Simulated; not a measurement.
# Er2Cd4Tl2, PBEsol: a self-consistent calculation at fixed positions

Program: an electronic-structure code (development build), plane waves with its own PAW datasets. The cell is a known structure type with other elements put in, at an estimated volume. It was generated, and needn't be a real material.

## Input

Lengths are in Å, energies in eV and positions fractional. Keys for the starting density, mixing and convergence are left out.

```yaml
crystal:
  lattice:
    - [4.01513716, 6.95440981, 0.0]
    - [-2.00756858, 3.4772049, 0.0]
    - [0.0, -2.3181366, 7.58223492]
  atoms:
    - { symbol: Er, position: [0.0, 0.0, 0.0], spin: 3.0 }
    - { symbol: Er, position: [0.5, 0.0, 0.0], spin: 3.0 }
    - { symbol: Cd, position: [0.135, 0.27, 0.81] }
    - { symbol: Cd, position: [0.635, 0.27, 0.81] }
    - { symbol: Cd, position: [0.365, 0.73, 0.19] }
    - { symbol: Cd, position: [0.865, 0.73, 0.19] }
    - { symbol: Tl, position: [0.25, 0.5, 0.5] }
    - { symbol: Tl, position: [0.75, 0.5, 0.5] }
kpoints:
  mp_grid: { grid: [3, 5, 3], shift: [0.0, 0.5, 0.0] }
magnetization:
  spin_polarized: true
scf:
  occupations: { method: fermi_dirac, width: 0.0173 }
hamiltonian:
  pseudopotentials: { kind: paw }
  xc: pbesol
basis:
  ecutwfc: 420
```

## Result

- Free energy: -79270.9418 eV per cell, -9908.8677 eV per atom (its zero depends on the PAW datasets)
- Energy extrapolated to zero smearing: -79270.9299 eV per cell
- Valence electrons: 150
- k-points at the start of the run: 23
- Spin: collinear
- Total spin moment of the cell: about 4.8 μB

Electrons near each atom are the smooth valence density's integral over a sphere (radii in Å: Er 1.40, Cd 1.40, Tl 1.40). The spheres may overlap, only waves up to 11 Å⁻¹ are summed, and the values aren't ionic charges. The spin moments are the program's own, from other spheres that don't overlap.

| Atom | Electrons | Spin moment, μB |
|---|---|---|
| Er 1 | 20.23 | 2.44 |
| Er 2 | 20.23 | 2.44 |
| Cd 3 | 18.92 | 0.00 |
| Cd 4 | 18.92 | 0.00 |
| Cd 5 | 18.92 | 0.00 |
| Cd 6 | 18.92 | 0.00 |
| Tl 7 | 11.20 | -0.01 |
| Tl 8 | 11.20 | -0.01 |

Long-wave Fourier components of the smooth valence density, as its integral over the cell times exp(-iG·r), in electrons:

| h k l | d, Å | Re | Im |
|---|---|---|---|
| 0 0 1 | 7.582 | 44.8 | 0.00 |
| 0 0 2 | 3.791 | 5.70 | 0.00 |
| 2 0 0 | 3.437 | 8.17 | 0.00 |
| 0 1 0 | 3.437 | 8.16 | 0.00 |
| 2 1 -1 | 3.437 | 8.17 | 0.00 |
| 2 0 -1 | 3.325 | -9.44 | 0.00 |
| 0 1 -1 | 3.325 | -9.43 | 0.00 |
| 2 1 0 | 3.325 | -9.46 | 0.00 |
| 2 0 1 | 2.967 | 88.9 | 0.00 |
| 2 1 -2 | 2.967 | 88.9 | 0.00 |
| 0 1 1 | 2.967 | 88.9 | 0.00 |
| 2 0 -2 | 2.763 | -15.0 | 0.00 |
| 0 1 -2 | 2.763 | -15.0 | 0.00 |
| 2 1 1 | 2.763 | -15.0 | 0.00 |

This state isn't known to be the ground state. An open f shell has many self-consistent states, and a run often ends in a higher one.
